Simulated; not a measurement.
# Ni2Sb2Pr, a composed functional: a self-consistent calculation at fixed positions

Program: an electronic-structure code (development build), plane waves with its own PAW datasets. The cell is a known structure type with other elements put in, then strained and with its atoms displaced. It was generated, and needn't be a real material.

## Input

Lengths are in Å, energies in eV and positions fractional. Keys for the starting density, mixing and convergence are left out.

```yaml
crystal:
  lattice:
    - [0.01992, 4.127524, -0.023578]
    - [4.078793, 0.01992, -0.053158]
    - [2.113201, 2.10204, -4.956361]
  atoms:
    - { symbol: Ni, position: [0.746466, 0.279355, 0.496395] }
    - { symbol: Ni, position: [0.247714, 0.748138, 0.495295] }
    - { symbol: Sb, position: [0.382967, 0.379237, 0.24742] }
    - { symbol: Sb, position: [0.624856, 0.624288, 0.753209] }
    - { symbol: Pr, position: [0.989411, 0.984694, 0.996726] }
kpoints:
  mp_grid: { grid: [5, 5, 4], shift: [0.0, 0.5, 0.0] }
magnetization:
  spin_polarized: false
scf:
  occupations: { method: fermi_dirac, width: 0.0907 }
  lower_state_search: standard
hamiltonian:
  pseudopotentials: { kind: paw }
  xc: { exchange: r2scan, correlation: pbesol }
basis:
  ecutwfc: 500
```

## Result

- Free energy: -31675.3484 eV per cell, -6335.0697 eV per atom (its zero depends on the PAW datasets)
- Energy extrapolated to zero smearing: -31675.2299 eV per cell
- Valence electrons: 79
- k-points at the start of the run: 51
- Spin: not polarised

Electrons near each atom are the smooth valence density's integral over a sphere (radii in Å: Ni 1.38, Sb 1.40, Pr 1.40). The spheres may overlap, only waves up to 11 Å⁻¹ are summed, and the values aren't ionic charges.

| Atom | Electrons |
|---|---|
| Ni 1 | 18.22 |
| Ni 2 | 18.21 |
| Sb 3 | 13.81 |
| Sb 4 | 13.79 |
| Pr 5 | 10.61 |

Long-wave Fourier components of the smooth valence density, as the integral over the cell of the density times exp(-iG·r), in electrons:

| h k l | d, Å | Re | Im |
|---|---|---|---|
| 0 0 1 | 4.917 | -22.6 | -0.66 |
| 1 0 1 | 3.821 | -7.37 | 1.06 |
| 0 1 1 | 3.802 | -4.49 | 0.90 |
| 1 0 0 | 3.790 | -7.97 | 0.88 |
| 0 1 0 | 3.732 | -10.6 | 1.15 |
| 1 1 1 | 2.914 | -4.35 | 1.47 |
| 1 -1 0 | 2.887 | -4.21 | -3.22 |
| 0 1 2 | 2.588 | 12.5 | 0.53 |
| 1 0 2 | 2.581 | 15.3 | 0.17 |
| 1 0 -1 | 2.553 | 14.8 | -0.03 |
| 1 1 2 | 2.537 | 29.0 | 0.46 |
| 0 1 -1 | 2.523 | 16.8 | -0.04 |
| 1 -1 -1 | 2.501 | 29.1 | 1.74 |
| 1 1 0 | 2.478 | 29.0 | -1.05 |

This state isn't known to be the ground state. Spin polarisation was switched off, and a magnetic state may lie much lower.
